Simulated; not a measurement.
# Er2O2Br2, PBE: a self-consistent calculation at fixed positions

Program: an electronic-structure code (development build), plane waves with its own PAW datasets. The cell is a known structure type with other elements put in, then strained and with its atoms displaced. It was generated, and needn't be a real material.

## Input

Lengths are in Å, energies in eV and positions fractional. Keys for the starting density, mixing and convergence are left out.

```yaml
crystal:
  lattice:
    - [3.968187, -0.00028, -0.049367]
    - [-0.00028, 3.992126, 0.009557]
    - [-0.083719, 0.016208, 6.889434]
  atoms:
    - { symbol: Er, position: [0.015378, 0.510649, 0.186088] }
    - { symbol: Er, position: [0.459905, 0.956576, 0.813214] }
    - { symbol: O, position: [0.981921, 0.974931, 0.011379] }
    - { symbol: O, position: [0.469917, 0.495526, 0.006603] }
    - { symbol: Br, position: [0.011367, 0.455119, 0.60361] }
    - { symbol: Br, position: [0.495715, 0.981036, 0.365813] }
kpoints:
  mp_grid: { grid: [5, 5, 3], shift: [0.0, 0.5, 0.5] }
magnetization:
  spin_polarized: false
scf:
  occupations: { method: fermi_dirac }
  lower_state_search: "off"
hamiltonian:
  pseudopotentials: { kind: paw }
  xc: pbe
basis:
  ecutwfc: 420
```

## Result

- Free energy: -30882.2311 eV per cell, -5147.0385 eV per atom (its zero depends on the PAW datasets)
- Energy extrapolated to zero smearing: -30881.6592 eV per cell
- Valence electrons: 70
- k-points at the start of the run: 38
- Spin: not polarised

Electrons near each atom are the smooth valence density's integral over a sphere (radii in Å: Er 1.40, O 0.95, Br 1.40). The spheres may overlap, only waves up to 11 Å⁻¹ are summed, and the values aren't ionic charges.

| Atom | Electrons |
|---|---|
| Er 1 | 19.99 |
| Er 2 | 19.88 |
| O 3 | 5.61 |
| O 4 | 5.62 |
| Br 5 | 6.18 |
| Br 6 | 6.18 |

Long-wave Fourier components of the smooth valence density, as the integral over the cell of the density times exp(-iG·r), in electrons:

| h k l | d, Å | Re | Im |
|---|---|---|---|
| 0 0 1 | 6.888 | 18.3 | -1.48 |
| 0 1 0 | 3.992 | -0.51 | 5.67 |
| 1 0 0 | 3.967 | 0.50 | -6.65 |
| 1 0 -1 | 3.475 | -2.51 | 21.6 |
| 0 1 1 | 3.461 | -1.92 | 26.7 |
| 0 1 -1 | 3.447 | 1.97 | -20.3 |
| 0 0 2 | 3.444 | -11.6 | -1.09 |
| 1 0 1 | 3.402 | 2.12 | -25.8 |
| 1 -1 0 | 2.814 | -24.1 | 2.32 |
| 1 1 0 | 2.814 | -22.3 | -3.51 |
| 1 0 -2 | 2.633 | -0.67 | 26.0 |
| 1 -1 -1 | 2.624 | 1.12 | 0.13 |
| 1 1 -1 | 2.618 | -6.67 | -0.48 |
| 0 1 2 | 2.614 | -3.28 | 19.6 |

This state isn't known to be the ground state. Spin polarisation was switched off, and a magnetic state may lie much lower.
